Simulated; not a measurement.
# Bi2Ba2Ag2SrCd2Sb2, a composed functional: a self-consistent calculation at fixed positions

Program: an electronic-structure code (development build), plane waves with its own PAW datasets. The cell is a stack of two films. It was generated, and needn't be a real material.

## Input

Lengths are in Å, energies in eV and positions fractional. Keys for the starting density, mixing and convergence are left out.

```yaml
crystal:
  lattice:
    - [8.469985, -0.369056, -0.085607]
    - [-0.210149, 4.770783, -0.045497]
    - [-0.092974, -0.086775, 9.582457]
  atoms:
    - { symbol: Bi, position: [0.412068, 0.379815, 0.421627] }
    - { symbol: Bi, position: [0.922433, 0.357235, 0.112252] }
    - { symbol: Ba, position: [0.943181, 0.410243, 0.432943] }
    - { symbol: Ba, position: [0.414423, 0.395106, 0.094621] }
    - { symbol: Ag, position: [0.681804, 0.887723, 0.250261] }
    - { symbol: Ag, position: [0.178862, 0.874278, 0.264211] }
    - { symbol: Sr, position: [0.518172, 0.423649, 0.731819] }
    - { symbol: Cd, position: [0.143717, 0.915087, 0.848988] }
    - { symbol: Cd, position: [0.876215, 0.883729, 0.605732] }
    - { symbol: Sb, position: [0.766883, 0.942913, 0.880172] }
    - { symbol: Sb, position: [0.241377, 0.93891, 0.588321] }
kpoints:
  mp_grid: { grid: [2, 4, 2], shift: [0.5, 0.5, 0.0] }
magnetization:
  spin_polarized: false
scf:
  occupations: { method: fermi_dirac }
  lower_state_search: "off"
hamiltonian:
  pseudopotentials: { kind: paw }
  xc: { exchange: rpbe, correlation: lda }
basis:
  ecutwfc: 420
```

## Result

- Free energy: -85703.4086 eV per cell, -7791.2190 eV per atom (its zero depends on the PAW datasets)
- Energy extrapolated to zero smearing: -85703.3072 eV per cell
- Valence electrons: 168
- k-points at the start of the run: 8
- Spin: not polarised

Electrons near each atom are the smooth valence density's integral over a sphere (radii in Å: Bi 1.40, Ba 1.40, Ag 1.40, Sr 1.40, Cd 1.40, Sb 1.40). The spheres may overlap, only waves up to 11 Å⁻¹ are summed, and the values aren't ionic charges.

| Atom | Electrons |
|---|---|
| Bi 1 | 12.94 |
| Bi 2 | 12.82 |
| Ba 3 | 7.50 |
| Ba 4 | 7.41 |
| Ag 5 | 17.94 |
| Ag 6 | 17.97 |
| Sr 7 | 8.05 |
| Cd 8 | 18.73 |
| Cd 9 | 18.88 |
| Sb 10 | 13.11 |
| Sb 11 | 13.20 |

Long-wave Fourier components of the smooth valence density, as its integral over the cell times exp(-iG·r), in electrons:

| h k l | d, Å | Re | Im |
|---|---|---|---|
| 0 0 1 | 9.580 | -10.7 | -7.14 |
| 1 0 0 | 8.444 | 20.1 | -2.58 |
| 1 0 -1 | 6.402 | 2.96 | -0.21 |
| 1 0 1 | 6.269 | 4.19 | 17.3 |
| 0 0 2 | 4.790 | -19.3 | -0.57 |
| 0 1 0 | 4.756 | 41.2 | 23.3 |
| 1 -1 0 | 4.309 | 24.9 | -16.6 |
| 0 1 -1 | 4.294 | 6.13 | -20.9 |
| 0 1 1 | 4.227 | -6.88 | 10.7 |
| 2 0 0 | 4.222 | -21.7 | 3.26 |
| 1 0 -2 | 4.204 | -5.53 | 6.46 |
| 1 0 2 | 4.129 | 13.7 | -7.52 |
| 1 1 0 | 3.997 | 23.2 | 14.9 |
| 1 -1 1 | 3.941 | 4.46 | 30.2 |

This state isn't known to be the ground state.
